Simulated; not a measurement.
# As4Ag2Nd2, r2SCAN: a self-consistent calculation at fixed positions

Program: an electronic-structure code (development build), plane waves with its own PAW datasets. The cell is strained, with displaced atoms. It was generated, and needn't be a real material.

## Input

Lengths are in Å, energies in eV and positions fractional. Keys for the starting density, mixing and convergence are left out.

```yaml
crystal:
  lattice:
    - [4.038663, 0.01043, 0.000925]
    - [0.010533, 3.954291, 0.108127]
    - [0.002422, 0.280251, 10.528668]
  atoms:
    - { symbol: As, position: [0.253215, 0.264331, 0.176356], spin: 0.0 }
    - { symbol: As, position: [0.713497, 0.713658, 0.825827], spin: 0.0 }
    - { symbol: Ag, position: [0.267011, 0.762341, 0.997103], spin: 0.0 }
    - { symbol: Ag, position: [0.752284, 0.230994, 0.001094], spin: 0.0 }
    - { symbol: Nd, position: [0.242135, 0.263886, 0.73028], spin: 3.0 }
    - { symbol: Nd, position: [0.725668, 0.747366, 0.264014], spin: -3.0 }
    - { symbol: As, position: [0.258302, 0.728718, 0.491863], spin: 0.0 }
    - { symbol: As, position: [0.746595, 0.256249, 0.501339], spin: 0.0 }
kpoints:
  mp_grid: { grid: [5, 5, 2], shift: [0.0, 0.5, 0.0] }
magnetization:
  spin_polarized: true
scf:
  occupations: { method: fermi_dirac }
hamiltonian:
  pseudopotentials: { kind: paw }
  xc: r2scan
basis:
  ecutwfc: 500
```

## Result

- Free energy: -49363.4940 eV per cell, -6170.4368 eV per atom (its zero depends on the PAW datasets)
- Energy extrapolated to zero smearing: -49363.4695 eV per cell
- Valence electrons: 126
- k-points at the start of the run: 26
- Spin: collinear
- Total spin moment of the cell: about 0.0 μB

Electrons near each atom are the smooth valence density's integral over a sphere (radii in Å: As 1.40, Ag 1.40, Nd 1.40). The spheres may overlap, only waves up to 11 Å⁻¹ are summed, and the values aren't ionic charges. The spin moments are the program's own, from other spheres that don't overlap.

| Atom | Electrons | Spin moment, μB |
|---|---|---|
| As 1 | 14.27 | 0.04 |
| As 2 | 14.30 | -0.03 |
| Ag 3 | 18.24 | 0.00 |
| Ag 4 | 18.23 | 0.00 |
| Nd 5 | 11.52 | 3.06 |
| Nd 6 | 11.53 | -3.06 |
| As 7 | 13.98 | 0.00 |
| As 8 | 13.97 | 0.00 |

Long-wave Fourier components of the smooth valence density, as its integral over the cell times exp(-iG·r), in electrons:

| h k l | d, Å | Re | Im |
|---|---|---|---|
| 0 0 1 | 10.517 | 18.1 | -0.55 |
| 0 0 2 | 5.258 | 22.7 | 0.95 |
| 1 0 0 | 4.039 | -6.13 | -0.29 |
| 0 1 0 | 3.950 | -3.72 | -0.25 |
| 1 0 1 | 3.771 | -5.98 | -0.09 |
| 1 0 -1 | 3.770 | 2.48 | 0.81 |
| 0 1 1 | 3.765 | -0.17 | -1.43 |
| 0 1 -1 | 3.634 | 6.88 | 2.33 |
| 0 0 3 | 3.506 | -11.0 | -0.20 |
| 0 1 2 | 3.243 | -18.3 | -1.05 |
| 1 0 2 | 3.203 | -17.6 | -1.66 |
| 1 0 -2 | 3.203 | 18.1 | 2.66 |
| 0 1 -2 | 3.079 | 24.4 | 1.29 |
| 1 1 0 | 2.831 | 13.0 | -4.35 |

This state isn't known to be the ground state. An open f shell has many self-consistent states, and a run often ends in a higher one.
